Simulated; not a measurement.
# ZrSi2, a composed functional: a self-consistent calculation at fixed positions

Program: an electronic-structure code (development build), plane waves with its own PAW datasets. The cell is a known structure type with other elements put in, then strained and with its atoms displaced. It was generated, and needn't be a real material.

## Input

Lengths are in Å, energies in eV and positions fractional. Keys for the starting density, mixing and convergence are left out.

```yaml
crystal:
  lattice:
    - [-2.126351, 2.111728, 2.66009]
    - [2.155611, -2.073505, 2.653002]
    - [2.132577, 2.079731, -2.629863]
  atoms:
    - { symbol: Zr, position: [0.016578, 0.033422, 0.049565] }
    - { symbol: Si, position: [0.775197, 0.234061, 0.524557] }
    - { symbol: Si, position: [0.230129, 0.731772, 0.441339] }
kpoints:
  mp_grid: { grid: [5, 5, 6], shift: [0.5, 0.5, 0.0] }
magnetization:
  spin_polarized: false
scf:
  occupations: { method: fermi_dirac }
  lower_state_search: "off"
hamiltonian:
  pseudopotentials: { kind: paw }
  xc:
    exchange: { pbe: { weight: 1.0, kappa: 0.908, mu: 0.1318 } }
    correlation: pbe
basis:
  ecutwfc: 420
```

## Result

- Free energy: -5367.4743 eV per cell, -1789.1581 eV per atom (its zero depends on the PAW datasets)
- Energy extrapolated to zero smearing: -5367.4468 eV per cell
- Valence electrons: 20
- k-points at the start of the run: 76
- Spin: not polarised

Electrons near each atom are the smooth valence density's integral over a sphere (radii in Å: Zr 1.40, Si 1.40). The spheres may overlap, only waves up to 11 Å⁻¹ are summed, and the values aren't ionic charges.

| Atom | Electrons |
|---|---|
| Zr 1 | 10.97 |
| Si 2 | 3.80 |
| Si 3 | 3.86 |

Long-wave Fourier components of the smooth valence density, as its integral over the cell times exp(-iG·r), in electrons:

| h k l | d, Å | Re | Im |
|---|---|---|---|
| 0 1 0 | 3.354 | 6.62 | -1.47 |
| 1 0 -1 | 3.319 | 6.91 | 1.39 |
| 1 0 0 | 3.314 | 7.06 | -0.72 |
| 0 1 -1 | 3.268 | 5.86 | 0.69 |
| 0 0 1 | 3.002 | 3.66 | -2.16 |
| 1 -1 0 | 2.993 | 3.86 | 0.94 |
| 1 1 -1 | 2.656 | 3.78 | 0.01 |
| 1 -1 -1 | 2.144 | 3.61 | 1.30 |
| 1 -1 1 | 2.096 | 3.47 | -0.67 |
| 1 1 0 | 2.007 | 3.16 | -0.95 |
| 2 0 -1 | 1.989 | 3.24 | 0.30 |
| 0 2 -1 | 1.984 | 2.97 | -0.30 |
| 1 1 -2 | 1.972 | 2.86 | 0.86 |
| 0 1 1 | 1.808 | 2.09 | -1.22 |

This state isn't known to be the ground state.
